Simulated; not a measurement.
# O6Ta2CuTe, PBE +U: a self-consistent calculation at fixed positions

Program: an electronic-structure code (development build), plane waves with its own PAW datasets. The cell is a known structure type with other elements put in, at an estimated volume. It was generated, and needn't be a real material.

## Input

Lengths are in Å, energies in eV and positions fractional. Keys for the starting density, mixing and convergence are left out.

```yaml
crystal:
  lattice:
    - [0.0, 5.13042415, 0.0]
    - [5.13042415, 0.0, 0.0]
    - [2.56521207, 2.56521207, -3.99906311]
  symmetry: { detect: false, time_reversal: true }
  atoms:
    - { symbol: O, position: [0.206, 0.297, 0.0] }
    - { symbol: O, position: [0.297, 0.794, 0.0] }
    - { symbol: O, position: [0.794, 0.703, 0.0] }
    - { symbol: O, position: [0.703, 0.206, 0.0] }
    - { symbol: O, position: [0.28, 0.28, 0.44] }
    - { symbol: O, position: [0.72, 0.72, 0.56] }
    - { symbol: Ta, position: [0.75, 0.25, 0.5] }
    - { symbol: Ta, position: [0.25, 0.75, 0.5] }
    - { symbol: Cu, position: [0.0, 0.0, 0.0], spin: 1.0 }
    - { symbol: Te, position: [0.5, 0.5, 0.0] }
kpoints:
  mp_grid: { grid: [4, 4, 5], shift: [0.0, 0.0, 0.0] }
magnetization:
  spin_polarized: true
scf:
  occupations: { method: fermi_dirac }
  lower_state_search: standard
hamiltonian:
  pseudopotentials: { kind: paw }
  xc: pbe
  hubbard:
    projectors: all-electron-ortho-atomic
    sites:
      - { species: Cu, l: d, u_eff: 1.91 }
      - { species: O, l: p, u_eff: 0.0 }
    v: [{ species: [Cu, O], l: [d, p], v: 0.49, r_cut: 2.225 }]
basis:
  ecutwfc: 420
```

## Result

- Free energy: -36858.5032 eV per cell, -3685.8503 eV per atom (its zero depends on the PAW datasets)
- Energy extrapolated to zero smearing: -36858.4178 eV per cell
- Valence electrons: 97
- k-points at the start of the run: 42
- Spin: collinear
- Total spin moment of the cell: about 0.0 μB

Electrons near each atom are the smooth valence density's integral over a sphere (radii in Å: O 0.95, Ta 1.40, Cu 1.40, Te 1.40). The spheres may overlap, only waves up to 11 Å⁻¹ are summed, and the values aren't ionic charges. The spin moments are the program's own, from other spheres that don't overlap.

| Atom | Electrons | Spin moment, μB |
|---|---|---|
| O 1 | 5.87 | 0.00 |
| O 2 | 5.87 | 0.00 |
| O 3 | 5.87 | 0.00 |
| O 4 | 5.87 | 0.00 |
| O 5 | 5.86 | 0.00 |
| O 6 | 5.86 | 0.00 |
| Ta 7 | 10.86 | 1.28 |
| Ta 8 | 10.86 | -1.28 |
| Cu 9 | 19.97 | 0.00 |
| Te 10 | 16.98 | 0.00 |

Long-wave Fourier components of the smooth valence density, as its integral over the cell times exp(-iG·r), in electrons:

| h k l | d, Å | Re | Im |
|---|---|---|---|
| 0 1 0 | 4.318 | 2.64 | 0.00 |
| 1 0 0 | 4.318 | 2.64 | 0.00 |
| 0 1 1 | 4.318 | 2.64 | 0.00 |
| 1 0 1 | 4.318 | 2.64 | 0.00 |
| 0 0 1 | 3.999 | 21.3 | 0.00 |
| 1 1 1 | 3.628 | 18.8 | 0.00 |
| 1 -1 0 | 3.628 | 18.8 | 0.00 |
| 1 1 0 | 2.687 | 24.6 | 0.00 |
| 1 -1 1 | 2.687 | 24.6 | 0.00 |
| 1 -1 -1 | 2.687 | 24.6 | 0.00 |
| 1 1 2 | 2.687 | 24.7 | 0.00 |
| 0 2 1 | 2.565 | 26.7 | 0.00 |
| 2 0 1 | 2.565 | 26.7 | 0.00 |
| 0 1 -1 | 2.366 | 9.37 | 0.00 |

This state isn't known to be the ground state.
